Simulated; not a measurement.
# Ba2V2F6, PBE +U: a self-consistent calculation at fixed positions

Program: an electronic-structure code (development build), plane waves with its own PAW datasets. The cell is a known structure type with other elements put in, at an estimated volume. It was generated, and needn't be a real material.

## Input

Lengths are in Å, energies in eV and positions fractional. Keys for the starting density, mixing and convergence are left out.

```yaml
crystal:
  lattice:
    - [4.16251165, 0.0, 4.18030749]
    - [0.0, 4.16251165, 0.0]
    - [4.16251165, 0.0, -4.18030749]
  atoms:
    - { symbol: Ba, position: [0.0, 0.0, 0.0] }
    - { symbol: Ba, position: [0.5, 0.0, 0.5] }
    - { symbol: V, position: [0.491, 0.5, 0.009] }
    - { symbol: V, position: [0.991, 0.5, 0.509] }
    - { symbol: F, position: [0.258, 0.5, 0.242] }
    - { symbol: F, position: [0.758, 0.5, 0.742] }
    - { symbol: F, position: [0.0075, 0.0, 0.4925] }
    - { symbol: F, position: [0.5075, 0.0, 0.9925] }
    - { symbol: F, position: [0.2575, 0.5, 0.7425] }
    - { symbol: F, position: [0.7575, 0.5, 0.2425] }
kpoints:
  mp_grid: { grid: [3, 4, 3], shift: [0.0, 0.5, 0.0] }
magnetization:
  spin_polarized: false
scf:
  occupations: { method: gaussian, width: 0.0597 }
hamiltonian:
  pseudopotentials: { kind: paw }
  xc: pbe
  hubbard:
    projectors: all-electron-ortho-atomic
    sites: [{ species: V, l: d, u_eff: 1.93 }]
basis:
  ecutwfc: 420
```

## Result

- Free energy: -22575.9406 eV per cell, -2257.5941 eV per atom (its zero depends on the PAW datasets)
- Energy extrapolated to zero smearing: -22575.9353 eV per cell
- Valence electrons: 88
- k-points at the start of the run: 18 (the crystal's symmetry wasn't imposed)
- Spin: not polarised

Electrons near each atom are the smooth valence density's integral over a sphere (radii in Å: Ba 1.40, V 1.40, F 0.96). The spheres may overlap, only waves up to 11 Å⁻¹ are summed, and the values aren't ionic charges.

| Atom | Electrons |
|---|---|
| Ba 1 | 7.39 |
| Ba 2 | 7.39 |
| V 3 | 12.57 |
| V 4 | 12.57 |
| F 5 | 6.75 |
| F 6 | 6.75 |
| F 7 | 6.74 |
| F 8 | 6.74 |
| F 9 | 6.74 |
| F 10 | 6.74 |

Eigenvalues of the Hubbard occupation matrices (for one spin):

- V 3 3d: 0.09 0.09 0.10 0.85 0.89
- V 4 3d: 0.09 0.09 0.10 0.85 0.89

Long-wave Fourier components of the smooth valence density, as its integral over the cell times exp(-iG·r), in electrons:

| h k l | d, Å | Re | Im |
|---|---|---|---|
| 1 0 -1 | 4.180 | -21.7 | -1.23 |
| 0 1 0 | 4.162 | -21.8 | 0.00 |
| 1 0 1 | 4.162 | -21.8 | 0.02 |
| 0 1 1 | 3.401 | -0.04 | 0.01 |
| 0 1 -1 | 3.401 | 0.04 | 0.01 |
| 1 1 0 | 3.401 | 0.18 | -0.01 |
| 1 -1 0 | 3.401 | -0.18 | 0.01 |
| 0 0 2 | 2.950 | 12.3 | -3.00 |
| 1 1 -1 | 2.950 | 12.5 | 3.01 |
| 1 -1 -1 | 2.950 | 12.5 | 3.01 |
| 2 0 0 | 2.950 | 12.7 | 3.01 |
| 1 1 1 | 2.943 | 12.5 | 0.00 |
| 1 -1 1 | 2.943 | 12.5 | 0.00 |
| 0 1 2 | 2.407 | 18.4 | 4.39 |

This state isn't known to be the ground state.
